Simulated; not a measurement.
# O8W2PdLi2, revPBE: a self-consistent calculation at fixed positions

Program: an electronic-structure code (development build), plane waves with its own PAW datasets. The cell is a known structure type with other elements put in, then strained and with its atoms displaced. It was generated, and needn't be a real material.

## Input

Lengths are in Å, energies in eV and positions fractional. Keys for the starting density, mixing and convergence are left out.

```yaml
crystal:
  lattice:
    - [5.056499, -0.077525, 0.02552]
    - [2.194145, 5.059, 0.00358]
    - [0.417325, 1.956772, 5.70927]
  atoms:
    - { symbol: O, position: [0.281646, 0.279382, 0.090149] }
    - { symbol: O, position: [0.72185, 0.74681, 0.917593] }
    - { symbol: W, position: [0.253396, 0.980038, 0.328248] }
    - { symbol: W, position: [0.722801, 0.025497, 0.669854] }
    - { symbol: Pd, position: [0.501277, 0.489568, 0.003068] }
    - { symbol: O, position: [0.850659, 0.225035, 0.353682] }
    - { symbol: O, position: [0.164803, 0.77274, 0.654395] }
    - { symbol: Li, position: [0.93856, 0.56588, 0.250756] }
    - { symbol: Li, position: [0.037979, 0.427339, 0.782222] }
    - { symbol: O, position: [0.239844, 0.740282, 0.190067] }
    - { symbol: O, position: [0.762914, 0.261385, 0.79717] }
    - { symbol: O, position: [0.668879, 0.796076, 0.447611] }
    - { symbol: O, position: [0.336424, 0.22199, 0.563404] }
kpoints:
  mp_grid: { grid: [4, 4, 3], shift: [0.0, 0.5, 0.5] }
magnetization:
  spin_polarized: false
scf:
  occupations: { method: fermi_dirac }
  lower_state_search: "off"
hamiltonian:
  pseudopotentials: { kind: paw }
  xc: revpbe
basis:
  ecutwfc: 420
```

## Result

- Free energy: -32729.7649 eV per cell, -2517.6742 eV per atom (its zero depends on the PAW datasets)
- Energy extrapolated to zero smearing: -32729.7328 eV per cell
- Valence electrons: 100
- k-points at the start of the run: 24
- Spin: not polarised

Electrons near each atom are the smooth valence density's integral over a sphere (radii in Å: O 0.95, W 1.40, Pd 1.40, Li 1.40). The spheres may overlap, only waves up to 11 Å⁻¹ are summed, and the values aren't ionic charges.

| Atom | Electrons |
|---|---|
| O 1 | 5.87 |
| O 2 | 5.85 |
| W 3 | 13.17 |
| W 4 | 13.54 |
| Pd 5 | 17.62 |
| O 6 | 5.74 |
| O 7 | 5.68 |
| Li 8 | 3.26 |
| Li 9 | 3.29 |
| O 10 | 5.76 |
| O 11 | 5.79 |
| O 12 | 5.67 |
| O 13 | 5.71 |

Long-wave Fourier components of the smooth valence density, as its integral over the cell times exp(-iG·r), in electrons:

| h k l | d, Å | Re | Im |
|---|---|---|---|
| 0 0 1 | 5.710 | 1.59 | 0.07 |
| 0 1 0 | 4.817 | 3.66 | -1.42 |
| 1 0 0 | 4.660 | -13.0 | 0.13 |
| 0 1 1 | 4.463 | -24.4 | 0.34 |
| 1 1 0 | 4.264 | 10.6 | 1.59 |
| 1 1 1 | 3.865 | -5.42 | 0.18 |
| 1 0 -1 | 3.729 | 6.47 | 0.65 |
| 1 0 1 | 3.502 | -29.0 | -1.49 |
| 0 1 -1 | 3.206 | -26.5 | -0.57 |
| 1 1 -1 | 3.095 | 23.9 | 1.55 |
| 0 1 2 | 2.903 | -15.4 | 0.81 |
| 0 0 2 | 2.855 | 1.20 | -0.82 |
| 1 -1 0 | 2.848 | 4.96 | -0.01 |
| 1 -1 -1 | 2.822 | 22.0 | 1.13 |

This state isn't known to be the ground state.
